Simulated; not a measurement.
# Mn2Se2, PBE: a self-consistent calculation at fixed positions

Program: an electronic-structure code (development build), plane waves with its own PAW datasets. The cell is strained, with displaced atoms. It was generated, and needn't be a real material.

## Input

Lengths are in Å, energies in eV and positions fractional. Keys for the starting density, mixing and convergence are left out.

```yaml
crystal:
  lattice:
    - [-2.747948, 0.014891, 2.700207]
    - [2.666157, 0.016697, 2.618416]
    - [0.001806, 5.68777, 0.031589]
  atoms:
    - { symbol: Mn, position: [0.024026, 0.952888, 0.991877] }
    - { symbol: Mn, position: [0.507893, 0.498667, 0.47813] }
    - { symbol: Se, position: [0.035063, 0.999038, 0.501194] }
    - { symbol: Se, position: [0.537532, 0.454967, 0.036189] }
kpoints:
  mp_grid: { grid: [5, 5, 3], shift: [0.0, 0.0, 0.0] }
magnetization:
  spin_polarized: false
scf:
  occupations: { method: fermi_dirac }
  lower_state_search: "off"
hamiltonian:
  pseudopotentials: { kind: paw }
  xc: pbe
basis:
  ecutwfc: 420
```

## Result

- Free energy: -18732.9201 eV per cell, -4683.2300 eV per atom (its zero depends on the PAW datasets)
- Energy extrapolated to zero smearing: -18732.6570 eV per cell
- Valence electrons: 62
- k-points at the start of the run: 38
- Spin: not polarised

Electrons near each atom are the smooth valence density's integral over a sphere (radii in Å: Mn 1.40, Se 1.40). The spheres may overlap, only waves up to 11 Å⁻¹ are summed, and the values aren't ionic charges.

| Atom | Electrons |
|---|---|
| Mn 1 | 14.02 |
| Mn 2 | 14.12 |
| Se 3 | 14.97 |
| Se 4 | 14.99 |

Long-wave Fourier components of the smooth valence density, as its integral over the cell times exp(-iG·r), in electrons:

| h k l | d, Å | Re | Im |
|---|---|---|---|
| 0 0 1 | 5.688 | -0.26 | -4.25 |
| 1 0 0 | 3.852 | -0.07 | -1.01 |
| 0 1 0 | 3.736 | -0.01 | -0.06 |
| 1 0 1 | 3.201 | 0.32 | 7.59 |
| 1 0 -1 | 3.178 | -1.21 | -1.69 |
| 0 1 1 | 3.135 | -1.77 | 4.64 |
| 0 1 -1 | 3.110 | 0.01 | -4.43 |
| 0 0 2 | 2.844 | 39.4 | -0.95 |
| 1 -1 0 | 2.706 | 37.0 | -12.0 |
| 1 1 0 | 2.658 | 38.7 | -0.63 |
| 1 -1 -1 | 2.445 | -1.08 | -3.16 |
| 1 -1 1 | 2.443 | -2.89 | -8.40 |
| 1 1 1 | 2.419 | -0.05 | 1.19 |
| 1 1 -1 | 2.398 | -0.04 | 6.82 |

This state isn't known to be the ground state.
